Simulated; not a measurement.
# Ni2F2, PBE: a self-consistent calculation at fixed positions

Program: an electronic-structure code (development build), plane waves with its own PAW datasets. The cell is a known structure type with other elements put in, at an estimated volume. It was generated, and needn't be a real material.

## Input

Lengths are in Å, energies in eV and positions fractional. Keys for the starting density, mixing and convergence are left out.

```yaml
crystal:
  lattice:
    - [0.0, 3.06412135, 0.0]
    - [3.06412135, 0.0, 0.0]
    - [1.53206118, 1.53206118, -4.56269512]
  atoms:
    - { symbol: Ni, position: [0.111, 0.111, 0.778], spin: 2, spin_axis: [1.0, 0.0, 0.0] }
    - { symbol: Ni, position: [0.889, 0.889, 0.222], spin: 2, spin_axis: [1.0, 0.0, 0.0] }
    - { symbol: F, position: [0.323, 0.323, 0.354] }
    - { symbol: F, position: [0.677, 0.677, 0.646] }
kpoints:
  mp_grid: { grid: [6, 6, 4], shift: [0.5, 0.5, 0.0] }
magnetization:
  noncollinear: true
  spin_orbit: false
  spin_spiral: { q: [0.0, 0.0, 0.0] }
scf:
  occupations: { method: fermi_dirac, width: 0.0285 }
hamiltonian:
  pseudopotentials: { kind: paw }
  xc: pbe
basis:
  ecutwfc: 420
```

## Result

- Free energy: -13292.2376 eV per cell, -3323.0594 eV per atom (its zero depends on the PAW datasets)
- Energy extrapolated to zero smearing: -13292.2319 eV per cell
- Valence electrons: 50
- k-points at the start of the run: 45
- Spin: spinor wavefunctions

Electrons near each atom are the smooth valence density's integral over a sphere (radii in Å: Ni 1.38, F 0.96). The spheres may overlap, only waves up to 11 Å⁻¹ are summed, and the values aren't ionic charges. The spin moments are the program's own, under a smooth weight round each atom that overlaps its neighbours', so an atom can show some of a neighbour's spin and they needn't add up to the total. Each is in the spiral's frame at its atom.

| Atom | Electrons | Spin moment (x, y, z), μB |
|---|---|---|
| Ni 1 | 17.72 | 1.22, 0.00, 0.00 |
| Ni 2 | 17.72 | 1.22, 0.00, 0.00 |
| F 3 | 6.73 | 0.21, 0.00, 0.00 |
| F 4 | 6.73 | 0.21, 0.00, 0.00 |

Long-wave Fourier components of the smooth valence density, as its integral over the cell times exp(-iG·r), in electrons:

| h k l | d, Å | Re | Im |
|---|---|---|---|
| 0 0 1 | 4.563 | -1.98 | 0.00 |
| 0 1 0 | 2.905 | 15.8 | 0.00 |
| 0 1 1 | 2.905 | 15.8 | 0.00 |
| 1 0 0 | 2.905 | 15.8 | 0.00 |
| 1 0 1 | 2.905 | 15.8 | 0.00 |
| 0 0 2 | 2.281 | -23.9 | 0.00 |
| 1 1 1 | 2.167 | 31.1 | 0.00 |
| 1 -1 0 | 2.167 | 31.1 | 0.00 |
| 0 1 2 | 2.159 | -2.60 | 0.00 |
| 0 1 -1 | 2.159 | -2.60 | 0.00 |
| 1 0 2 | 2.159 | -2.60 | 0.00 |
| 1 0 -1 | 2.159 | -2.60 | 0.00 |
| 1 1 0 | 1.957 | -1.02 | 0.00 |
| 1 1 2 | 1.957 | -1.02 | 0.00 |

This state isn't known to be the ground state.
